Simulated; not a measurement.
# Ag4Na2, PBE: a self-consistent calculation at fixed positions

Program: an electronic-structure code (development build), plane waves with its own PAW datasets. The cell is disordered. It was generated, and needn't be a real material.

## Input

Lengths are in Å, energies in eV and positions fractional. Keys for the starting density, mixing and convergence are left out.

```yaml
crystal:
  lattice:
    - [4.851385, -0.039299, -0.56085]
    - [0.204402, 4.784169, 0.275573]
    - [0.040625, 0.201522, 5.540096]
  atoms:
    - { symbol: Ag, position: [0.105631, 0.645671, 0.539726] }
    - { symbol: Ag, position: [0.761638, 0.092455, 0.552463] }
    - { symbol: Ag, position: [0.53305, 0.923214, 0.145013] }
    - { symbol: Ag, position: [0.278839, 0.120839, 0.712693] }
    - { symbol: Na, position: [0.6425, 0.560636, 0.798472] }
    - { symbol: Na, position: [0.182833, 0.433205, 0.098995] }
kpoints:
  mp_grid: { grid: [4, 4, 4], shift: [0.0, 0.5, 0.5] }
magnetization:
  spin_polarized: false
scf:
  occupations: { method: fermi_dirac }
  lower_state_search: "off"
hamiltonian:
  pseudopotentials: { kind: paw }
  xc: pbe
basis:
  ecutwfc: 420
```

## Result

- Free energy: -33333.6097 eV per cell, -5555.6016 eV per atom (its zero depends on the PAW datasets)
- Energy extrapolated to zero smearing: -33333.5831 eV per cell
- Valence electrons: 94
- k-points at the start of the run: 32
- Spin: not polarised

Electrons near each atom are the smooth valence density's integral over a sphere (radii in Å: Ag 1.40, Na 1.40). The spheres may overlap, only waves up to 11 Å⁻¹ are summed, and the values aren't ionic charges.

| Atom | Electrons |
|---|---|
| Ag 1 | 18.10 |
| Ag 2 | 18.16 |
| Ag 3 | 18.04 |
| Ag 4 | 18.24 |
| Na 5 | 8.46 |
| Na 6 | 8.35 |

Long-wave Fourier components of the smooth valence density, as its integral over the cell times exp(-iG·r), in electrons:

| h k l | d, Å | Re | Im |
|---|---|---|---|
| 0 0 1 | 5.485 | -16.7 | 15.5 |
| 1 0 0 | 4.852 | -6.49 | -7.41 |
| 0 1 0 | 4.772 | 15.2 | 0.05 |
| 1 0 -1 | 3.852 | -24.0 | -9.51 |
| 0 1 1 | 3.788 | 5.81 | 0.49 |
| 1 1 0 | 3.469 | -19.2 | 10.9 |
| 1 0 1 | 3.449 | -14.1 | 1.96 |
| 0 1 -1 | 3.438 | -14.5 | 1.95 |
| 1 -1 0 | 3.339 | -16.7 | 9.31 |
| 1 -1 -1 | 3.055 | -9.06 | -10.6 |
| 1 1 -1 | 2.943 | -22.4 | -26.9 |
| 1 1 1 | 2.921 | -8.90 | -13.1 |
| 0 0 2 | 2.743 | 2.97 | -31.9 |
| 1 -1 1 | 2.685 | 30.1 | 18.0 |

This state isn't known to be the ground state.
